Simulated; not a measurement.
# Sb4Sc4, PBE: a self-consistent calculation at fixed positions

Program: an electronic-structure code (development build), plane waves with its own PAW datasets. The cell is strained, with displaced atoms. It was generated, and needn't be a real material.

## Input

Lengths are in Å, energies in eV and positions fractional. Keys for the starting density, mixing and convergence are left out.

```yaml
crystal:
  lattice:
    - [-2.999322, -0.060791, 3.02244]
    - [2.768351, -5.911786, 2.913052]
    - [2.966677, 5.98853, 2.868212]
  atoms:
    - { symbol: Sb, position: [0.982039, 0.252192, 0.765612] }
    - { symbol: Sb, position: [0.995434, 0.742495, 0.253185] }
    - { symbol: Sb, position: [0.498376, 0.243406, 0.249752] }
    - { symbol: Sb, position: [0.500609, 0.739997, 0.744447] }
    - { symbol: Sc, position: [0.987636, 0.995876, 1.7e-05] }
    - { symbol: Sc, position: [0.991207, 0.500864, 0.496914] }
    - { symbol: Sc, position: [0.495723, 0.001335, 0.497624] }
    - { symbol: Sc, position: [0.508258, 0.497836, 0.007764] }
kpoints:
  mp_grid: { grid: [4, 3, 3], shift: [0.0, 0.0, 0.0] }
magnetization:
  spin_polarized: false
scf:
  occupations: { method: gaussian, width: 0.0124 }
  lower_state_search: "off"
hamiltonian:
  pseudopotentials: { kind: paw }
  xc: pbe
basis:
  ecutwfc: 420
```

## Result

- Free energy: -34488.6095 eV per cell, -4311.0762 eV per atom (its zero depends on the PAW datasets)
- Energy extrapolated to zero smearing: -34488.6095 eV per cell
- Valence electrons: 104
- k-points at the start of the run: 19
- Spin: not polarised

Electrons near each atom are the smooth valence density's integral over a sphere (radii in Å: Sb 1.40, Sc 1.40). The spheres may overlap, only waves up to 11 Å⁻¹ are summed, and the values aren't ionic charges.

| Atom | Electrons |
|---|---|
| Sb 1 | 13.29 |
| Sb 2 | 13.32 |
| Sb 3 | 13.31 |
| Sb 4 | 13.29 |
| Sc 5 | 9.45 |
| Sc 6 | 9.46 |
| Sc 7 | 9.43 |
| Sc 8 | 9.48 |

Long-wave Fourier components of the smooth valence density, as the integral over the cell of the density times exp(-iG·r), in electrons:

| h k l | d, Å | Re | Im |
|---|---|---|---|
| 0 0 1 | 6.778 | 0.59 | -0.86 |
| 0 1 0 | 6.661 | -1.10 | 0.06 |
| 0 1 -1 | 5.947 | 0.08 | -1.44 |
| 1 0 0 | 4.257 | -0.10 | 2.82 |
| 0 1 1 | 4.071 | -0.01 | -1.96 |
| 1 1 0 | 3.625 | 0.29 | 0.01 |
| 1 0 -1 | 3.620 | 2.11 | 0.63 |
| 0 1 -2 | 3.591 | -1.41 | -0.71 |
| 1 0 1 | 3.589 | 0.15 | 1.06 |
| 1 -1 0 | 3.550 | -1.11 | -0.90 |
| 0 2 -1 | 3.539 | 0.33 | 1.39 |
| 1 1 -1 | 3.510 | -11.8 | -2.66 |
| 1 -1 1 | 3.415 | -11.8 | 1.18 |
| 0 0 2 | 3.389 | -11.5 | 1.40 |

This state isn't known to be the ground state.
